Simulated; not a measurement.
# V2Te2, a composed functional: a self-consistent calculation at fixed positions

Program: an electronic-structure code (development build), plane waves with its own PAW datasets. The cell matches entry 9008924 of the Crystallography Open Database, at 1.006 times its volume per atom.

## Input

Lengths are in Å, energies in eV and positions fractional. Keys for the starting density, mixing and convergence are left out.

```yaml
crystal:
  lattice:
    - [1.975113, 3.420993, 0.0]
    - [-1.975113, 3.420993, 0.0]
    - [0.0, 0.0, 6.138782]
  atoms:
    - { symbol: V, position: [0.0, 0.0, 0.0] }
    - { symbol: V, position: [0.0, 0.0, 0.5] }
    - { symbol: Te, position: [0.33333, 0.33334, 0.25] }
    - { symbol: Te, position: [0.66666, 0.66667, 0.75] }
kpoints:
  mp_grid: { grid: [5, 5, 3], shift: [0.0, 0.0, 0.0] }
magnetization:
  spin_polarized: false
scf:
  occupations: { method: fermi_dirac }
  lower_state_search: "off"
hamiltonian:
  pseudopotentials: { kind: paw }
  xc: { exchange: r2scan, correlation: pbesol }
basis:
  ecutwfc: 500
```

## Result

- Free energy: -19850.0999 eV per cell, -4962.5250 eV per atom (its zero depends on the PAW datasets)
- Energy extrapolated to zero smearing: -19849.9591 eV per cell
- Valence electrons: 58
- k-points at the start of the run: 10
- Spin: not polarised

Electrons near each atom are the smooth valence density's integral over a sphere (radii in Å: V 1.40, Te 1.40). The spheres may overlap, only waves up to 11 Å⁻¹ are summed, and the values aren't ionic charges.

| Atom | Electrons |
|---|---|
| V 1 | 12.10 |
| V 2 | 12.10 |
| Te 3 | 14.36 |
| Te 4 | 14.36 |

Long-wave Fourier components of the smooth valence density, as its integral over the cell times exp(-iG·r), in electrons:

| h k l | d, Å | Re | Im |
|---|---|---|---|
| 1 1 0 | 3.421 | 7.77 | 0.00 |
| 0 1 0 | 3.421 | 7.77 | 0.00 |
| 1 0 0 | 3.421 | 7.77 | 0.00 |
| 0 0 2 | 3.069 | -2.32 | 0.00 |
| 0 1 1 | 2.988 | -16.2 | 0.00 |
| 0 1 -1 | 2.988 | 16.2 | 0.00 |
| 1 0 1 | 2.988 | -16.2 | 0.00 |
| 1 0 -1 | 2.988 | 16.2 | 0.00 |
| 1 1 1 | 2.988 | 16.2 | 0.00 |
| 1 1 -1 | 2.988 | -16.2 | 0.00 |
| 0 1 2 | 2.285 | 20.2 | 0.00 |
| 0 1 -2 | 2.285 | 20.2 | 0.00 |
| 1 1 2 | 2.285 | 20.2 | 0.00 |
| 1 1 -2 | 2.285 | 20.2 | 0.00 |

This state isn't known to be the ground state.
